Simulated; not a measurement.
# Cs3S2O8H, a composed functional: a self-consistent calculation at fixed positions

Program: an electronic-structure code (development build), plane waves with its own PAW datasets. The cell is a known structure type with other elements put in, at an estimated volume. It was generated, and needn't be a real material.

## Input

Lengths are in Å, energies in eV and positions fractional. Keys for the starting density, mixing and convergence are left out.

```yaml
crystal:
  lattice:
    - [5.437063, 3.185643, 0.0]
    - [5.437063, -3.185643, 0.0]
    - [3.208631, 0.0, -7.790511]
  atoms:
    - { symbol: Cs, position: [0.0, 0.0, 0.0] }
    - { symbol: Cs, position: [0.19775, 0.19775, 0.39309] }
    - { symbol: Cs, position: [0.80225, 0.80225, 0.60691] }
    - { symbol: S, position: [0.42695, 0.42695, 0.76459] }
    - { symbol: S, position: [0.57305, 0.57305, 0.23541] }
    - { symbol: O, position: [0.6984, 0.27338, 0.30997] }
    - { symbol: O, position: [0.72662, 0.3016, 0.69003] }
    - { symbol: O, position: [0.3016, 0.72662, 0.69003] }
    - { symbol: O, position: [0.27338, 0.6984, 0.30997] }
    - { symbol: O, position: [0.39012, 0.39012, 0.97966] }
    - { symbol: O, position: [0.60988, 0.60988, 0.02034] }
    - { symbol: O, position: [0.28684, 0.28684, 0.73664] }
    - { symbol: O, position: [0.71316, 0.71316, 0.26336] }
    - { symbol: H, position: [0.5, 0.5, 0.0] }
kpoints:
  mp_grid: { grid: [4, 4, 3], shift: [0.5, 0.5, 0.5] }
magnetization:
  spin_polarized: false
scf:
  occupations: { method: fermi_dirac }
  lower_state_search: "off"
hamiltonian:
  pseudopotentials: { kind: paw }
  xc: { exchange: r2scan, correlation: pbe }
basis:
  ecutwfc: 500
```

## Result

- Free energy: -23433.6441 eV per cell, -1673.8317 eV per atom (its zero depends on the PAW datasets)
- Energy extrapolated to zero smearing: -23433.6441 eV per cell
- Valence electrons: 88
- k-points at the start of the run: 16
- Spin: not polarised

Electrons near each atom are the smooth valence density's integral over a sphere (radii in Å: Cs 1.40, S 1.32, O 0.95, H 0.66). The spheres may overlap, only waves up to 11 Å⁻¹ are summed, and the values aren't ionic charges.

| Atom | Electrons |
|---|---|
| Cs 1 | 6.71 |
| Cs 2 | 6.70 |
| Cs 3 | 6.70 |
| S 4 | 7.36 |
| S 5 | 7.36 |
| O 6 | 5.72 |
| O 7 | 5.72 |
| O 8 | 5.72 |
| O 9 | 5.72 |
| O 10 | 5.75 |
| O 11 | 5.75 |
| O 12 | 5.71 |
| O 13 | 5.71 |
| H 14 | 0.71 |

Long-wave Fourier components of the smooth valence density, as its integral over the cell times exp(-iG·r), in electrons:

| h k l | d, Å | Re | Im |
|---|---|---|---|
| 0 0 1 | 7.790 | -0.43 | 0.00 |
| 1 0 0 | 5.382 | -14.6 | 0.00 |
| 0 1 0 | 5.382 | -14.6 | 0.00 |
| 1 1 1 | 5.227 | -4.32 | 0.00 |
| 1 1 0 | 5.027 | 16.2 | 0.00 |
| 1 0 1 | 4.922 | 3.13 | 0.00 |
| 0 1 1 | 4.922 | 3.13 | 0.00 |
| 1 0 -1 | 4.058 | -12.5 | 0.00 |
| 0 1 -1 | 4.058 | -12.5 | 0.00 |
| 0 0 2 | 3.895 | -14.1 | 0.00 |
| 1 1 2 | 3.876 | -3.72 | 0.00 |
| 1 1 -1 | 3.640 | 15.7 | 0.00 |
| 0 1 2 | 3.514 | 15.1 | 0.00 |
| 1 0 2 | 3.514 | 15.1 | 0.00 |

This state isn't known to be the ground state.
